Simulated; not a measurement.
# Ba2Dy4Co2O9N, PBE: a self-consistent calculation at fixed positions

Program: an electronic-structure code (development build), plane waves with its own PAW datasets. The cell is a crystal's, with a point defect. It was generated, and needn't be a real material.

## Input

Lengths are in Å, energies in eV and positions fractional. Keys for the starting density, mixing and convergence are left out.

```yaml
crystal:
  lattice:
    - [1.9878, 2.974819, 5.725621]
    - [7.276437, 0.077808, 0.180876]
    - [1.710489, 2.880388, -5.587631]
  atoms:
    - { symbol: Ba, position: [0.984023, 0.003302, 0.993743] }
    - { symbol: Ba, position: [0.011074, 0.519802, 0.993619] }
    - { symbol: Dy, position: [0.693299, 0.269334, 0.287362] }
    - { symbol: Dy, position: [0.681047, 0.732354, 0.286498] }
    - { symbol: Dy, position: [0.314166, 0.237879, 0.709753] }
    - { symbol: Dy, position: [0.290133, 0.75249, 0.703045] }
    - { symbol: Co, position: [0.491596, 0.9777, 0.506485] }
    - { symbol: Co, position: [0.496352, 0.521253, 0.513727] }
    - { symbol: O, position: [0.50544, 0.245686, 0.490605] }
    - { symbol: O, position: [0.505295, 0.737233, 0.511792] }
    - { symbol: "N", position: [0.105452, 0.124801, 0.419854] }
    - { symbol: O, position: [0.132472, 0.616938, 0.424397] }
    - { symbol: O, position: [0.60477, 0.384731, 0.90529] }
    - { symbol: O, position: [0.59975, 0.859162, 0.891955] }
    - { symbol: O, position: [0.917252, 0.350226, 0.625354] }
    - { symbol: O, position: [0.888111, 0.877586, 0.562096] }
    - { symbol: O, position: [0.394875, 0.12275, 0.11347] }
    - { symbol: O, position: [0.408718, 0.624414, 0.11816] }
kpoints:
  mp_grid: { grid: [4, 3, 4], shift: [0.0, 0.0, 0.0] }
magnetization:
  spin_polarized: false
scf:
  occupations: { method: fermi_dirac }
  lower_state_search: "off"
hamiltonian:
  pseudopotentials: { kind: paw }
  xc: pbe
basis:
  ecutwfc: 420
```

## Result

- Free energy: -70065.5341 eV per cell, -3892.5297 eV per atom (its zero depends on the PAW datasets)
- Energy extrapolated to zero smearing: -70064.0932 eV per cell
- Valence electrons: 193
- k-points at the start of the run: 26
- Spin: not polarised

Electrons near each atom are the smooth valence density's integral over a sphere (radii in Å: Ba 1.40, Dy 1.40, Co 1.39, O 0.95, N 1.02). The spheres may overlap, only waves up to 11 Å⁻¹ are summed, and the values aren't ionic charges.

| Atom | Electrons |
|---|---|
| Ba 1 | 7.40 |
| Ba 2 | 7.42 |
| Dy 3 | 18.19 |
| Dy 4 | 18.12 |
| Dy 5 | 18.09 |
| Dy 6 | 18.23 |
| Co 7 | 17.43 |
| Co 8 | 17.90 |
| O 9 | 5.72 |
| O 10 | 6.04 |
| N 11 | 4.74 |
| O 12 | 5.64 |
| O 13 | 5.67 |
| O 14 | 5.67 |
| O 15 | 5.62 |
| O 16 | 5.63 |
| O 17 | 5.61 |
| O 18 | 5.72 |

Long-wave Fourier components of the smooth valence density, as its integral over the cell times exp(-iG·r), in electrons:

| h k l | d, Å | Re | Im |
|---|---|---|---|
| 0 1 0 | 6.108 | -3.44 | 5.50 |
| 1 0 -1 | 5.651 | -13.1 | 0.80 |
| 1 1 0 | 5.570 | 3.45 | -7.12 |
| 0 1 1 | 5.338 | 0.12 | -0.63 |
| 1 0 0 | 5.204 | -52.8 | -1.63 |
| 0 0 1 | 5.138 | -45.2 | 2.69 |
| 1 1 -1 | 4.218 | 0.04 | 5.12 |
| 1 -1 -1 | 4.081 | 1.88 | -1.92 |
| 1 2 0 | 3.510 | -13.7 | 0.84 |
| 1 1 1 | 3.450 | -3.22 | 1.28 |
| 0 2 1 | 3.411 | -12.9 | 0.26 |
| 2 1 -1 | 3.297 | -6.48 | -0.22 |
| 0 1 -1 | 3.257 | -0.72 | -7.44 |
| 1 -1 0 | 3.241 | 0.18 | 0.96 |

This state isn't known to be the ground state.
